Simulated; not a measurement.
# V2Na2F4O4, PBE +U: a self-consistent calculation at fixed positions

Program: an electronic-structure code (development build), plane waves with its own PAW datasets. The cell is strained, with displaced atoms. It was generated, and needn't be a real material.

## Input

Lengths are in Å, energies in eV and positions fractional. Keys for the starting density, mixing and convergence are left out.

```yaml
crystal:
  lattice:
    - [6.24895796, -0.01952805, -0.02357063]
    - [-0.01111465, 3.55980267, -0.00603091]
    - [-2.48254587, -0.00354333, 6.62132023]
  atoms:
    - { symbol: V, position: [0.35891457, 0.25598923, 0.30149844], spin: 2.0 }
    - { symbol: V, position: [0.63343598, 0.72302192, 0.71736745], spin: 2.0 }
    - { symbol: Na, position: [0.12546455, 0.26714037, 0.71368864] }
    - { symbol: Na, position: [0.86797536, 0.76887521, 0.29180235] }
    - { symbol: F, position: [0.12335215, 0.24360763, 0.37370812] }
    - { symbol: F, position: [0.88711958, 0.73805816, 0.63132209] }
    - { symbol: F, position: [0.64256192, 0.2462994, 0.25403303] }
    - { symbol: F, position: [0.33993693, 0.7451771, 0.73846644] }
    - { symbol: O, position: [0.59453227, 0.28089346, 0.628922] }
    - { symbol: O, position: [0.42122948, 0.73702624, 0.36007462] }
    - { symbol: O, position: [0.20898884, 0.24941738, 0.0389001] }
    - { symbol: O, position: [0.80351652, 0.7394862, 0.9618222] }
kpoints:
  mp_grid: { grid: [3, 5, 3], shift: [0.0, 0.5, 0.5] }
magnetization:
  spin_polarized: true
scf:
  occupations: { method: fermi_dirac }
hamiltonian:
  pseudopotentials: { kind: paw }
  xc: pbe
  hubbard:
    projectors: all-electron-ortho-atomic
    sites: [{ species: V, l: d, u: 6.88, j: 0.95 }]
basis:
  ecutwfc: 420
```

## Result

- Free energy: -14296.9479 eV per cell, -1191.4123 eV per atom (its zero depends on the PAW datasets)
- Energy extrapolated to zero smearing: -14296.9478 eV per cell
- Valence electrons: 96
- k-points at the start of the run: 23
- Spin: collinear
- Total spin moment of the cell: about 0.0 μB

Electrons near each atom are the smooth valence density's integral over a sphere (radii in Å: V 1.40, Na 1.40, F 0.96, O 0.95). The spheres may overlap, only waves up to 11 Å⁻¹ are summed, and the values aren't ionic charges. The spin moments are the program's own, from other spheres that don't overlap.

| Atom | Electrons | Spin moment, μB |
|---|---|---|
| V 1 | 14.14 | 0.46 |
| V 2 | 14.04 | -0.01 |
| Na 3 | 8.56 | 0.00 |
| Na 4 | 8.48 | 0.00 |
| F 5 | 6.82 | 0.00 |
| F 6 | 6.75 | 0.00 |
| F 7 | 6.74 | 0.00 |
| F 8 | 6.73 | 0.00 |
| O 9 | 5.81 | 0.00 |
| O 10 | 5.79 | -0.05 |
| O 11 | 5.53 | -0.47 |
| O 12 | 5.62 | 0.01 |

Long-wave Fourier components of the smooth valence density, as its integral over the cell times exp(-iG·r), in electrons:

| h k l | d, Å | Re | Im |
|---|---|---|---|
| 0 0 1 | 6.612 | -16.2 | 0.21 |
| 1 0 0 | 5.843 | -7.51 | -0.48 |
| 1 0 -1 | 5.439 | 11.3 | -0.45 |
| 1 0 1 | 3.766 | -2.16 | 1.83 |
| 0 1 0 | 3.560 | -3.74 | -0.03 |
| 1 0 -2 | 3.449 | 1.63 | 0.57 |
| 0 0 2 | 3.306 | -31.7 | 1.55 |
| 0 1 -1 | 3.139 | 18.6 | 4.61 |
| 0 1 1 | 3.130 | -16.4 | -2.97 |
| 2 0 -1 | 3.111 | -24.8 | -0.25 |
| 1 -1 0 | 3.050 | 26.3 | -0.85 |
| 1 1 0 | 3.030 | -22.2 | -0.13 |
| 1 -1 -1 | 2.984 | 11.3 | 1.44 |
| 1 1 -1 | 2.973 | -17.0 | -0.85 |

This state isn't known to be the ground state.
